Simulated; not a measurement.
# Ce2Pt2Si4, r2SCAN: a self-consistent calculation at fixed positions

Program: an electronic-structure code (development build), plane waves with its own PAW datasets. The cell matches entry 1527722 of the Crystallography Open Database, at 1.038 times its volume per atom.

## Input

Lengths are in Å, energies in eV and positions fractional. Keys for the starting density, mixing and convergence are left out.

```yaml
crystal:
  lattice:
    - [2.1705914, 8.46267422, 0.0]
    - [2.1705914, -8.46267422, 0.0]
    - [0.0, 0.0, -4.29056267]
  atoms:
    - { symbol: Ce, position: [0.107, 0.893, 0.75] }
    - { symbol: Ce, position: [0.893, 0.107, 0.25] }
    - { symbol: Pt, position: [0.316, 0.684, 0.75] }
    - { symbol: Pt, position: [0.684, 0.316, 0.25] }
    - { symbol: Si, position: [0.749, 0.251, 0.75] }
    - { symbol: Si, position: [0.251, 0.749, 0.25] }
    - { symbol: Si, position: [0.457, 0.543, 0.75] }
    - { symbol: Si, position: [0.543, 0.457, 0.25] }
kpoints:
  mp_grid: { grid: [4, 4, 4], shift: [0.5, 0.5, 0.5] }
magnetization:
  spin_polarized: false
scf:
  occupations: { method: fermi_dirac }
  lower_state_search: standard
hamiltonian:
  pseudopotentials: { kind: paw }
  xc: r2scan
basis:
  ecutwfc: 500
```

## Result

- Free energy: -40817.3321 eV per cell, -5102.1665 eV per atom (its zero depends on the PAW datasets)
- Energy extrapolated to zero smearing: -40817.1581 eV per cell
- Valence electrons: 76
- k-points at the start of the run: 12
- Spin: not polarised

Electrons near each atom are the smooth valence density's integral over a sphere (radii in Å: Ce 1.40, Pt 1.40, Si 1.40). The spheres may overlap, only waves up to 11 Å⁻¹ are summed, and the values aren't ionic charges.

| Atom | Electrons |
|---|---|
| Ce 1 | 9.25 |
| Ce 2 | 9.25 |
| Pt 3 | 17.42 |
| Pt 4 | 17.42 |
| Si 5 | 3.76 |
| Si 6 | 3.76 |
| Si 7 | 3.39 |
| Si 8 | 3.39 |

Long-wave Fourier components of the smooth valence density, as its integral over the cell times exp(-iG·r), in electrons:

| h k l | d, Å | Re | Im |
|---|---|---|---|
| 1 -1 0 | 8.463 | -19.0 | 0.00 |
| 2 -2 0 | 4.231 | -9.00 | 0.00 |
| 0 1 0 | 4.205 | -4.13 | 0.00 |
| 1 0 0 | 4.205 | -4.13 | 0.00 |
| 1 -1 1 | 3.827 | -8.81 | 0.00 |
| 1 -1 -1 | 3.827 | 8.81 | 0.00 |
| 1 -2 0 | 3.441 | 16.3 | 0.00 |
| 2 -1 0 | 3.441 | 16.3 | 0.00 |
| 2 -2 1 | 3.013 | 23.7 | 0.00 |
| 2 -2 -1 | 3.013 | -23.7 | 0.00 |
| 0 1 1 | 3.003 | -23.9 | 0.00 |
| 0 1 -1 | 3.003 | 23.9 | 0.00 |
| 1 0 1 | 3.003 | 23.9 | 0.00 |
| 1 0 -1 | 3.003 | -23.9 | 0.00 |

This state isn't known to be the ground state.
